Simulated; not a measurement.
# O2NH, B3LYP: a self-consistent calculation at fixed positions

Program: an electronic-structure code (development build), plane waves with its own PAW datasets. The system is an isolated atom, molecule or cluster in a periodic box.

## Input

Lengths are in Å, energies in eV and positions fractional. Keys for the starting density, mixing and convergence are left out.

```yaml
crystal:
  lattice:
    - [10.634978, 0.0, 0.0]
    - [0.0, 9.867483, 0.0]
    - [0.0, 0.0, 10.329006]
  atoms:
    - { symbol: O, position: [0.564790315, 0.543811147, 0.500413608] }
    - { symbol: O, position: [0.585024609, 0.456188853, 0.594553582], spin: -1.0 }
    - { symbol: "N", position: [0.508039646, 0.470415077, 0.405446418], spin: 1.0 }
    - { symbol: H, position: [0.414975391, 0.464193382, 0.431997194] }
kpoints:
  mp_grid: { grid: [1, 1, 1], shift: [0, 0, 0] }
magnetization:
  spin_polarized: true
scf:
  occupations: { method: gaussian, width: 0.0788 }
hamiltonian:
  pseudopotentials: { kind: paw }
  xc: b3lyp
basis:
  ecutwfc: 420
```

## Result

- Free energy: -1532.0537 eV per cell, -383.0134 eV per atom (its zero depends on the PAW datasets)
- Valence electrons: 18
- k-points at the start of the run: 1
- Spin: collinear
- Total spin moment of the cell: about -2.0 μB

Electrons near each atom are the smooth valence density's integral over a sphere (radii in Å: O 0.95, N 1.02, H 0.66). The spheres may overlap, only waves up to 11 Å⁻¹ are summed, and the values aren't ionic charges. The spin moments are the program's own, from other spheres that don't overlap.

| Atom | Electrons | Spin moment, μB |
|---|---|---|
| O 1 | 6.01 | -0.23 |
| O 2 | 5.68 | -0.46 |
| N 3 | 5.14 | -0.26 |
| H 4 | 0.95 | -0.01 |

Long-wave Fourier components of the smooth valence density, as its integral over the cell times exp(-iG·r), in electrons:

| h k l | d, Å | Re | Im |
|---|---|---|---|
| 1 0 0 | 10.635 | -16.0 | 5.23 |
| 0 0 1 | 10.329 | -15.4 | 0.25 |
| 0 1 0 | 9.867 | -16.8 | -1.14 |
| 1 0 1 | 7.410 | 12.0 | -4.37 |
| 1 0 -1 | 7.410 | 15.4 | -4.67 |
| 1 1 0 | 7.234 | 15.1 | -3.85 |
| 1 -1 0 | 7.234 | 14.8 | -5.84 |
| 0 1 1 | 7.135 | 14.6 | 0.45 |
| 0 1 -1 | 7.135 | 14.1 | 0.85 |
| 1 1 1 | 5.925 | -11.4 | 3.88 |
| 1 1 -1 | 5.925 | -14.1 | 3.38 |
| 1 -1 1 | 5.925 | -11.0 | 4.15 |
| 1 -1 -1 | 5.925 | -14.5 | 5.35 |
| 2 0 0 | 5.317 | 11.0 | -8.51 |

This state isn't known to be the ground state.
